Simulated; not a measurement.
# Al2Se2O4Br6, PBE: a self-consistent calculation at fixed positions

Program: an electronic-structure code (development build), plane waves with its own PAW datasets. The cell is a known structure type with other elements put in, then strained and with its atoms displaced. It was generated, and needn't be a real material.

## Input

Lengths are in Å, energies in eV and positions fractional. Keys for the starting density, mixing and convergence are left out.

```yaml
crystal:
  lattice:
    - [6.486685, 0.034911, 0.056517]
    - [-2.501514, 7.32261, 0.218605]
    - [-2.283516, -1.223684, 7.850171]
  atoms:
    - { symbol: Al, position: [0.287229, 0.810498, 0.156603] }
    - { symbol: Al, position: [0.695968, 0.197836, 0.833007] }
    - { symbol: Se, position: [0.384897, 0.748733, 0.768206] }
    - { symbol: Se, position: [0.644575, 0.243791, 0.234096] }
    - { symbol: O, position: [0.364888, 0.763477, 0.967981] }
    - { symbol: O, position: [0.614455, 0.224155, 0.045238] }
    - { symbol: O, position: [0.562229, 0.922427, 0.751866] }
    - { symbol: O, position: [0.409558, 0.055557, 0.249185] }
    - { symbol: Br, position: [0.459438, 0.672332, 0.348801] }
    - { symbol: Br, position: [0.529392, 0.321512, 0.647878] }
    - { symbol: Br, position: [0.90895, 0.732519, 0.086056] }
    - { symbol: Br, position: [0.073793, 0.278902, 0.909433] }
    - { symbol: Br, position: [0.068624, 0.782376, 0.633521] }
    - { symbol: Br, position: [0.936494, 0.208052, 0.362595] }
kpoints:
  mp_grid: { grid: [3, 3, 3], shift: [0.0, 0.0, 0.5] }
magnetization:
  spin_polarized: false
scf:
  occupations: { method: cold, width: 0.0365 }
  lower_state_search: "off"
hamiltonian:
  pseudopotentials: { kind: paw }
  xc: pbe
basis:
  ecutwfc: 420
```

## Result

- Free energy: -30983.0392 eV per cell, -2213.0742 eV per atom (its zero depends on the PAW datasets)
- Energy extrapolated to zero smearing: -30983.0392 eV per cell
- Valence electrons: 104
- k-points at the start of the run: 14
- Spin: not polarised

Electrons near each atom are the smooth valence density's integral over a sphere (radii in Å: Al 1.40, Se 1.40, O 0.95, Br 1.40). The spheres may overlap, only waves up to 11 Å⁻¹ are summed, and the values aren't ionic charges.

| Atom | Electrons |
|---|---|
| Al 1 | 3.11 |
| Al 2 | 2.72 |
| Se 3 | 17.24 |
| Se 4 | 17.15 |
| O 5 | 5.84 |
| O 6 | 6.03 |
| O 7 | 6.04 |
| O 8 | 5.74 |
| Br 9 | 6.19 |
| Br 10 | 6.25 |
| Br 11 | 6.16 |
| Br 12 | 6.15 |
| Br 13 | 6.24 |
| Br 14 | 6.42 |

Long-wave Fourier components of the smooth valence density, as its integral over the cell times exp(-iG·r), in electrons:

| h k l | d, Å | Re | Im |
|---|---|---|---|
| 0 0 1 | 7.905 | 12.0 | -0.55 |
| 0 1 0 | 7.287 | 9.32 | 0.96 |
| 1 0 0 | 5.883 | -28.9 | 0.20 |
| 0 1 -1 | 5.710 | 28.1 | 2.10 |
| 1 -1 0 | 5.589 | -34.6 | 2.11 |
| 1 0 -1 | 5.559 | -20.2 | 1.86 |
| 0 1 1 | 5.064 | -24.0 | -0.89 |
| 1 -1 -1 | 5.023 | 8.68 | -1.09 |
| 1 -1 1 | 4.211 | -25.8 | 1.95 |
| 1 0 1 | 4.173 | 13.9 | -1.44 |
| 1 1 -1 | 3.993 | -12.8 | 1.57 |
| 1 1 0 | 3.971 | 20.6 | -1.94 |
| 0 0 2 | 3.953 | -26.2 | -0.35 |
| 1 0 -2 | 3.840 | 16.3 | -1.64 |

This state isn't known to be the ground state.
